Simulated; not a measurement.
# Cd6Lu2, PBE: a self-consistent calculation at fixed positions

Program: an electronic-structure code (development build), plane waves with its own PAW datasets. The cell matches entry 1524111 of the Crystallography Open Database, at 1.001 times its volume per atom.

## Input

Lengths are in Å, energies in eV and positions fractional. Keys for the starting density, mixing and convergence are left out.

```yaml
crystal:
  lattice:
    - [3.570995, 5.259965, 0.0]
    - [3.570995, -5.259965, 0.0]
    - [0.0, 0.0, -4.772329]
  atoms:
    - { symbol: Cd, position: [0.3079, 0.1179, 0.75] }
    - { symbol: Cd, position: [0.6921, 0.8821, 0.25] }
    - { symbol: Cd, position: [0.1179, 0.3079, 0.25] }
    - { symbol: Cd, position: [0.8821, 0.6921, 0.75] }
    - { symbol: Lu, position: [0.3679, 0.6321, 0.75] }
    - { symbol: Lu, position: [0.6321, 0.3679, 0.25] }
    - { symbol: Cd, position: [0.8249, 0.1751, 0.75] }
    - { symbol: Cd, position: [0.1751, 0.8249, 0.25] }
kpoints:
  mp_grid: { grid: [3, 3, 4], shift: [0.0, 0.0, 0.5] }
magnetization:
  spin_polarized: false
scf:
  occupations: { method: fermi_dirac }
  lower_state_search: "off"
hamiltonian:
  pseudopotentials: { kind: paw }
  xc: pbe
basis:
  ecutwfc: 420
```

## Result

- Free energy: -78993.3779 eV per cell, -9874.1722 eV per atom (its zero depends on the PAW datasets)
- Energy extrapolated to zero smearing: -78993.3098 eV per cell
- Valence electrons: 170
- k-points at the start of the run: 8
- Spin: not polarised

Electrons near each atom are the smooth valence density's integral over a sphere (radii in Å: Cd 1.40, Lu 1.40). The spheres may overlap, only waves up to 11 Å⁻¹ are summed, and the values aren't ionic charges.

| Atom | Electrons |
|---|---|
| Cd 1 | 18.83 |
| Cd 2 | 18.83 |
| Cd 3 | 18.83 |
| Cd 4 | 18.83 |
| Lu 5 | 22.80 |
| Lu 6 | 22.80 |
| Cd 7 | 18.81 |
| Cd 8 | 18.81 |

Long-wave Fourier components of the smooth valence density, as its integral over the cell times exp(-iG·r), in electrons:

| h k l | d, Å | Re | Im |
|---|---|---|---|
| 1 0 0 | 5.909 | -0.23 | 0.00 |
| 0 1 0 | 5.909 | -0.23 | 0.00 |
| 1 -1 0 | 5.260 | 1.25 | 0.00 |
| 1 0 1 | 3.713 | 8.92 | 0.00 |
| 1 0 -1 | 3.713 | -8.92 | 0.00 |
| 0 1 1 | 3.713 | -8.92 | 0.00 |
| 0 1 -1 | 3.713 | 8.92 | 0.00 |
| 1 1 0 | 3.571 | 14.0 | 0.00 |
| 1 -1 1 | 3.534 | -5.85 | 0.00 |
| 1 -1 -1 | 3.534 | 5.85 | 0.00 |
| 1 -2 0 | 3.148 | -2.38 | 0.00 |
| 2 -1 0 | 3.148 | -2.38 | 0.00 |
| 2 0 0 | 2.954 | -36.2 | 0.00 |
| 0 2 0 | 2.954 | -36.2 | 0.00 |

This state isn't known to be the ground state.
